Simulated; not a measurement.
# Cu5Y, BLYP: a self-consistent calculation at fixed positions

Program: an electronic-structure code (development build), plane waves with its own PAW datasets. The cell is strained, with displaced atoms. It was generated, and needn't be a real material.

## Input

Lengths are in Å, energies in eV and positions fractional. Keys for the starting density, mixing and convergence are left out.

```yaml
crystal:
  lattice:
    - [2.540365, 4.393558, -0.027164]
    - [-2.507799, 4.374756, -0.020317]
    - [-0.005656, -0.022644, 4.152126]
  atoms:
    - { symbol: Cu, position: [0.327434, 0.337554, 0.979992] }
    - { symbol: Cu, position: [0.699224, 0.632094, 0.997023] }
    - { symbol: Cu, position: [0.474449, 0.525961, 0.497567] }
    - { symbol: Cu, position: [0.479745, 0.056345, 0.518912] }
    - { symbol: Cu, position: [0.011536, 0.496213, 0.520379] }
    - { symbol: "Y", position: [0.010796, 0.018734, 0.96316] }
kpoints:
  mp_grid: { grid: [4, 4, 4], shift: [0.5, 0.0, 0.5] }
magnetization:
  spin_polarized: false
scf:
  occupations: { method: fermi_dirac }
  lower_state_search: "off"
hamiltonian:
  pseudopotentials: { kind: paw }
  xc: blyp
basis:
  ecutwfc: 420
```

## Result

- Free energy: -37032.9282 eV per cell, -6172.1547 eV per atom (its zero depends on the PAW datasets)
- Energy extrapolated to zero smearing: -37032.8813 eV per cell
- Valence electrons: 106
- k-points at the start of the run: 32
- Spin: not polarised

Electrons near each atom are the smooth valence density's integral over a sphere (radii in Å: Cu 1.40, Y 1.40). The spheres may overlap, only waves up to 11 Å⁻¹ are summed, and the values aren't ionic charges.

| Atom | Electrons |
|---|---|
| Cu 1 | 18.83 |
| Cu 2 | 18.68 |
| Cu 3 | 18.78 |
| Cu 4 | 18.77 |
| Cu 5 | 18.82 |
| Y 6 | 8.88 |

Long-wave Fourier components of the smooth valence density, as its integral over the cell times exp(-iG·r), in electrons:

| h k l | d, Å | Re | Im |
|---|---|---|---|
| 1 0 0 | 4.389 | -22.0 | -5.39 |
| 1 1 0 | 4.384 | -25.6 | 2.93 |
| 0 1 0 | 4.361 | -30.0 | -6.24 |
| 0 0 1 | 4.152 | -9.33 | 7.81 |
| 1 1 -1 | 3.031 | 6.14 | -1.49 |
| 1 0 -1 | 3.028 | 6.38 | 5.34 |
| 0 1 -1 | 3.012 | 0.73 | 0.78 |
| 1 0 1 | 3.005 | 9.86 | 6.58 |
| 0 1 1 | 3.002 | 5.10 | 0.85 |
| 1 1 1 | 2.998 | 2.88 | -8.82 |
| 2 1 0 | 2.537 | 17.3 | -4.78 |
| 1 -1 0 | 2.524 | 17.1 | -5.08 |
| 1 2 0 | 2.521 | 19.2 | 10.8 |
| 2 0 0 | 2.194 | 22.1 | 7.51 |

This state isn't known to be the ground state.
